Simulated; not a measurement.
# Fe2F4SrRh, PBE +U: a self-consistent calculation at fixed positions

Program: an electronic-structure code (development build), plane waves with its own PAW datasets. The cell is a stack of two films. It was generated, and needn't be a real material.

## Input

Lengths are in Å, energies in eV and positions fractional. Keys for the starting density, mixing and convergence are left out.

```yaml
crystal:
  lattice:
    - [4.153944, -0.056894, -0.029535]
    - [-0.047426, 3.416051, 0.055605]
    - [-0.060387, 0.136386, 8.524731]
  atoms:
    - { symbol: Fe, position: [0.530691, 0.663088, 0.532274], spin: 4.0 }
    - { symbol: Fe, position: [0.018343, 0.163624, 0.236785], spin: -4.0 }
    - { symbol: F, position: [0.821059, 0.675727, 0.115335] }
    - { symbol: F, position: [0.326646, 0.161397, 0.052934] }
    - { symbol: F, position: [0.220851, 0.662423, 0.354592] }
    - { symbol: F, position: [0.73193, 0.174127, 0.413044] }
    - { symbol: Sr, position: [0.860083, 0.760451, 0.895137] }
    - { symbol: Rh, position: [0.366948, 0.252037, 0.699183], spin: 1.0 }
kpoints:
  mp_grid: { grid: [4, 5, 2], shift: [0.0, 0.5, 0.5] }
magnetization:
  spin_polarized: true
scf:
  occupations: { method: gaussian, width: 0.022 }
hamiltonian:
  pseudopotentials: { kind: paw }
  xc: pbe
  hubbard:
    projectors: all-electron-ortho-atomic
    sites:
      - { species: Fe, l: d, u: 3.92, j: 0.46 }
      - { species: Rh, l: d, u: 1.42, j: 0.98 }
basis:
  ecutwfc: 420
```

## Result

- Free energy: -22138.1168 eV per cell, -2767.2646 eV per atom (its zero depends on the PAW datasets)
- Energy extrapolated to zero smearing: -22138.1167 eV per cell
- Valence electrons: 87
- k-points at the start of the run: 20
- Spin: collinear
- Total spin moment of the cell: about 0.6 μB

Electrons near each atom are the smooth valence density's integral over a sphere (radii in Å: Fe 1.40, F 0.96, Sr 1.40, Rh 1.40). The spheres may overlap, only waves up to 11 Å⁻¹ are summed, and the values aren't ionic charges. The spin moments are the program's own, from other spheres that don't overlap.

| Atom | Electrons | Spin moment, μB |
|---|---|---|
| Fe 1 | 15.77 | 3.26 |
| Fe 2 | 15.34 | -3.33 |
| F 3 | 6.83 | -0.04 |
| F 4 | 6.69 | -0.04 |
| F 5 | 6.74 | 0.01 |
| F 6 | 6.74 | -0.01 |
| Sr 7 | 8.46 | 0.01 |
| Rh 8 | 16.45 | 0.58 |

Long-wave Fourier components of the smooth valence density, as its integral over the cell times exp(-iG·r), in electrons:

| h k l | d, Å | Re | Im |
|---|---|---|---|
| 0 0 1 | 8.521 | -10.1 | -7.04 |
| 0 0 2 | 4.260 | -3.15 | -7.80 |
| 1 0 0 | 4.152 | -4.66 | -3.86 |
| 1 0 -1 | 3.753 | 13.5 | 23.6 |
| 1 0 1 | 3.713 | 22.1 | -20.3 |
| 0 1 0 | 3.414 | 0.21 | -6.51 |
| 0 1 1 | 3.204 | 5.99 | -7.91 |
| 0 1 -1 | 3.135 | 8.45 | 3.03 |
| 1 0 -2 | 2.994 | -11.6 | 1.57 |
| 1 0 2 | 2.954 | -21.9 | 20.3 |
| 0 0 3 | 2.840 | 0.23 | -1.31 |
| 0 1 2 | 2.707 | -12.6 | 21.8 |
| 1 -1 0 | 2.673 | 20.3 | 2.56 |
| 0 1 -2 | 2.623 | -0.77 | 17.8 |

This state isn't known to be the ground state.
